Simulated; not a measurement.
# Li2La2Ti2F8, PBE: a self-consistent calculation at fixed positions

Program: an electronic-structure code (development build), plane waves with its own PAW datasets. The cell is a known structure type with other elements put in, then strained and with its atoms displaced. It was generated, and needn't be a real material.

## Input

Lengths are in Å, energies in eV and positions fractional. Keys for the starting density, mixing and convergence are left out.

```yaml
crystal:
  lattice:
    - [3.970197, -0.005566, -0.016509]
    - [-0.005566, 3.985415, 0.01706]
    - [-0.052888, 0.054653, 12.577599]
  atoms:
    - { symbol: Li, position: [0.96681, 0.995223, 0.987835] }
    - { symbol: Li, position: [0.466155, 0.500262, 0.999285] }
    - { symbol: La, position: [0.010087, 0.445964, 0.384013] }
    - { symbol: La, position: [0.457812, 0.962004, 0.624313] }
    - { symbol: Ti, position: [0.995983, 0.569649, 0.786141] }
    - { symbol: Ti, position: [0.545969, 0.991078, 0.202994] }
    - { symbol: F, position: [0.057377, 0.068956, 0.751947] }
    - { symbol: F, position: [0.541679, 0.5256, 0.760692] }
    - { symbol: F, position: [0.463375, 0.50293, 0.246596] }
    - { symbol: F, position: [0.977144, 0.96971, 0.235239] }
    - { symbol: F, position: [0.023843, 0.552326, 0.564087] }
    - { symbol: F, position: [0.47016, 0.998427, 0.424296] }
    - { symbol: F, position: [0.980686, 0.45089, 0.933358] }
    - { symbol: F, position: [0.475323, 0.960576, 0.064463] }
kpoints:
  mp_grid: { grid: [5, 5, 2], shift: [0.5, 0.5, 0.5] }
magnetization:
  spin_polarized: false
scf:
  occupations: { method: fermi_dirac }
  lower_state_search: "off"
hamiltonian:
  pseudopotentials: { kind: paw }
  xc: pbe
basis:
  ecutwfc: 420
```

## Result

- Free energy: -24384.4960 eV per cell, -1741.7497 eV per atom (its zero depends on the PAW datasets)
- Energy extrapolated to zero smearing: -24384.2494 eV per cell
- Valence electrons: 108
- k-points at the start of the run: 25
- Spin: not polarised

Electrons near each atom are the smooth valence density's integral over a sphere (radii in Å: Li 1.40, La 1.40, Ti 1.40, F 0.96). The spheres may overlap, only waves up to 11 Å⁻¹ are summed, and the values aren't ionic charges.

| Atom | Electrons |
|---|---|
| Li 1 | 2.89 |
| Li 2 | 2.81 |
| La 3 | 8.28 |
| La 4 | 8.35 |
| Ti 5 | 11.69 |
| Ti 6 | 12.11 |
| F 7 | 6.78 |
| F 8 | 6.80 |
| F 9 | 6.75 |
| F 10 | 6.81 |
| F 11 | 6.71 |
| F 12 | 6.68 |
| F 13 | 6.76 |
| F 14 | 6.80 |

Long-wave Fourier components of the smooth valence density, as its integral over the cell times exp(-iG·r), in electrons:

| h k l | d, Å | Re | Im |
|---|---|---|---|
| 0 0 1 | 12.577 | -1.76 | 0.49 |
| 0 0 2 | 6.288 | -20.7 | -0.61 |
| 0 0 3 | 4.192 | -3.04 | -1.77 |
| 0 1 0 | 3.985 | 0.81 | 5.12 |
| 1 0 0 | 3.970 | 0.61 | -2.52 |
| 0 1 1 | 3.809 | -1.19 | -18.5 |
| 1 0 -1 | 3.795 | -3.03 | -14.4 |
| 0 1 -1 | 3.790 | 2.92 | 17.5 |
| 1 0 1 | 3.777 | 1.32 | 22.2 |
| 0 1 2 | 3.379 | 4.97 | -19.5 |
| 1 0 -2 | 3.370 | 1.12 | -18.0 |
| 0 1 -2 | 3.353 | -5.46 | 15.1 |
| 1 0 2 | 3.345 | -0.37 | 13.2 |
| 0 0 4 | 3.144 | 21.1 | 3.07 |

This state isn't known to be the ground state.
